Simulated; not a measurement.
# K2As2In2, a composed functional: a self-consistent calculation at fixed positions

Program: an electronic-structure code (development build), plane waves with its own PAW datasets. The cell is a known structure type with other elements put in, then strained and with its atoms displaced. It was generated, and needn't be a real material.

## Input

Lengths are in Å, energies in eV and positions fractional. Keys for the starting density, mixing and convergence are left out.

```yaml
crystal:
  lattice:
    - [4.152183, 0.007602, -0.041036]
    - [-2.069508, 3.630379, 0.027332]
    - [-0.128464, 0.02463, 12.789994]
  atoms:
    - { symbol: K, position: [0.337371, 0.675762, 0.002422] }
    - { symbol: K, position: [0.674203, 0.33248, 0.496633] }
    - { symbol: As, position: [0.335685, 0.664515, 0.673824] }
    - { symbol: As, position: [0.664904, 0.33982, 0.174012] }
    - { symbol: In, position: [0.991233, 0.996954, 0.272909] }
    - { symbol: In, position: [0.002081, 0.966466, 0.771386] }
kpoints:
  mp_grid: { grid: [5, 5, 2], shift: [0.5, 0.0, 0.5] }
magnetization:
  spin_polarized: false
scf:
  occupations: { method: cold, width: 0.1364 }
  lower_state_search: "off"
hamiltonian:
  pseudopotentials: { kind: paw }
  xc: { exchange: r2scan, correlation: pbe }
basis:
  ecutwfc: 500
```

## Result

- Free energy: -24037.8897 eV per cell, -4006.3150 eV per atom (its zero depends on the PAW datasets)
- Energy extrapolated to zero smearing: -24037.8859 eV per cell
- Valence electrons: 74
- k-points at the start of the run: 25
- Spin: not polarised

Electrons near each atom are the smooth valence density's integral over a sphere (radii in Å: K 1.40, As 1.40, In 1.40). The spheres may overlap, only waves up to 11 Å⁻¹ are summed, and the values aren't ionic charges.

| Atom | Electrons |
|---|---|
| K 1 | 7.86 |
| K 2 | 7.84 |
| As 3 | 14.07 |
| As 4 | 14.07 |
| In 5 | 11.40 |
| In 6 | 11.40 |

Long-wave Fourier components of the smooth valence density, as its integral over the cell times exp(-iG·r), in electrons:

| h k l | d, Å | Re | Im |
|---|---|---|---|
| 0 0 1 | 12.788 | -0.13 | -0.31 |
| 0 0 2 | 6.394 | -22.4 | -16.1 |
| 0 0 3 | 4.263 | 0.26 | -0.77 |
| 0 1 0 | 3.634 | -0.05 | 2.30 |
| 1 0 0 | 3.611 | 0.18 | 0.59 |
| 1 -1 0 | 3.599 | 0.48 | -1.68 |
| 0 1 1 | 3.499 | -18.4 | 1.76 |
| 0 1 -1 | 3.492 | 18.4 | 1.44 |
| 1 0 -1 | 3.489 | -18.0 | -1.36 |
| 1 -1 -1 | 3.482 | 15.4 | 0.60 |
| 1 0 1 | 3.461 | 17.0 | -1.17 |
| 1 -1 1 | 3.447 | -15.1 | 0.01 |
| 0 0 4 | 3.197 | 16.8 | 11.4 |
| 1 0 -2 | 3.165 | -13.7 | -13.3 |

This state isn't known to be the ground state.
